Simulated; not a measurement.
# FeSi6Rb2K, RPBE: a self-consistent calculation at fixed positions

Program: an electronic-structure code (development build), plane waves with its own PAW datasets. The cell is a known structure type with other elements put in, at an estimated volume. It was generated, and needn't be a real material.

## Input

Lengths are in Å, energies in eV and positions fractional. Keys for the starting density, mixing and convergence are left out.

```yaml
crystal:
  lattice:
    - [0.0, 4.60446618, 4.60446618]
    - [4.60446618, 0.0, 4.60446618]
    - [4.60446618, 4.60446618, 0.0]
  atoms:
    - { symbol: Fe, position: [0.0, 0.0, 0.0] }
    - { symbol: Si, position: [0.7843, 0.2157, 0.2157] }
    - { symbol: Si, position: [0.2157, 0.7843, 0.2157] }
    - { symbol: Si, position: [0.2157, 0.7843, 0.7843] }
    - { symbol: Si, position: [0.7843, 0.2157, 0.7843] }
    - { symbol: Si, position: [0.2157, 0.2157, 0.7843] }
    - { symbol: Si, position: [0.7843, 0.7843, 0.2157] }
    - { symbol: Rb, position: [0.25, 0.25, 0.25] }
    - { symbol: Rb, position: [0.75, 0.75, 0.75] }
    - { symbol: K, position: [0.5, 0.5, 0.5] }
kpoints:
  mp_grid: { grid: [4, 4, 4], shift: [0.0, 0.0, 0.0] }
magnetization:
  spin_polarized: false
scf:
  occupations: { method: fermi_dirac }
  lower_state_search: "off"
hamiltonian:
  pseudopotentials: { kind: paw }
  xc: rpbe
basis:
  ecutwfc: 420
```

## Result

- Free energy: -16395.7046 eV per cell, -1639.5705 eV per atom (its zero depends on the PAW datasets)
- Energy extrapolated to zero smearing: -16395.6516 eV per cell
- Valence electrons: 67
- k-points at the start of the run: 8
- Spin: not polarised

Electrons near each atom are the smooth valence density's integral over a sphere (radii in Å: Fe 1.40, Si 1.40, Rb 1.40, K 1.40). The spheres may overlap, only waves up to 11 Å⁻¹ are summed, and the values aren't ionic charges.

| Atom | Electrons |
|---|---|
| Fe 1 | 18.11 |
| Si 2 | 3.62 |
| Si 3 | 3.62 |
| Si 4 | 3.62 |
| Si 5 | 3.62 |
| Si 6 | 3.62 |
| Si 7 | 3.62 |
| Rb 8 | 7.60 |
| Rb 9 | 7.60 |
| K 10 | 8.41 |

Long-wave Fourier components of the smooth valence density, as its integral over the cell times exp(-iG·r), in electrons:

| h k l | d, Å | Re | Im |
|---|---|---|---|
| 0 0 1 | 5.317 | 10.3 | 0.00 |
| 0 1 0 | 5.317 | 10.3 | 0.00 |
| 1 0 0 | 5.317 | 10.3 | 0.00 |
| 1 1 1 | 5.317 | 10.3 | 0.00 |
| 0 1 1 | 4.604 | 13.4 | 0.00 |
| 1 0 1 | 4.604 | 13.4 | 0.00 |
| 1 1 0 | 4.604 | 13.4 | 0.00 |
| 1 2 1 | 3.256 | 24.7 | 0.00 |
| 2 1 1 | 3.256 | 24.7 | 0.00 |
| 0 1 -1 | 3.256 | 24.7 | 0.00 |
| 1 0 -1 | 3.256 | 24.7 | 0.00 |
| 1 1 2 | 3.256 | 24.7 | 0.00 |
| 1 -1 0 | 3.256 | 24.7 | 0.00 |
| 1 1 -1 | 2.777 | 6.22 | 0.00 |

This state isn't known to be the ground state.
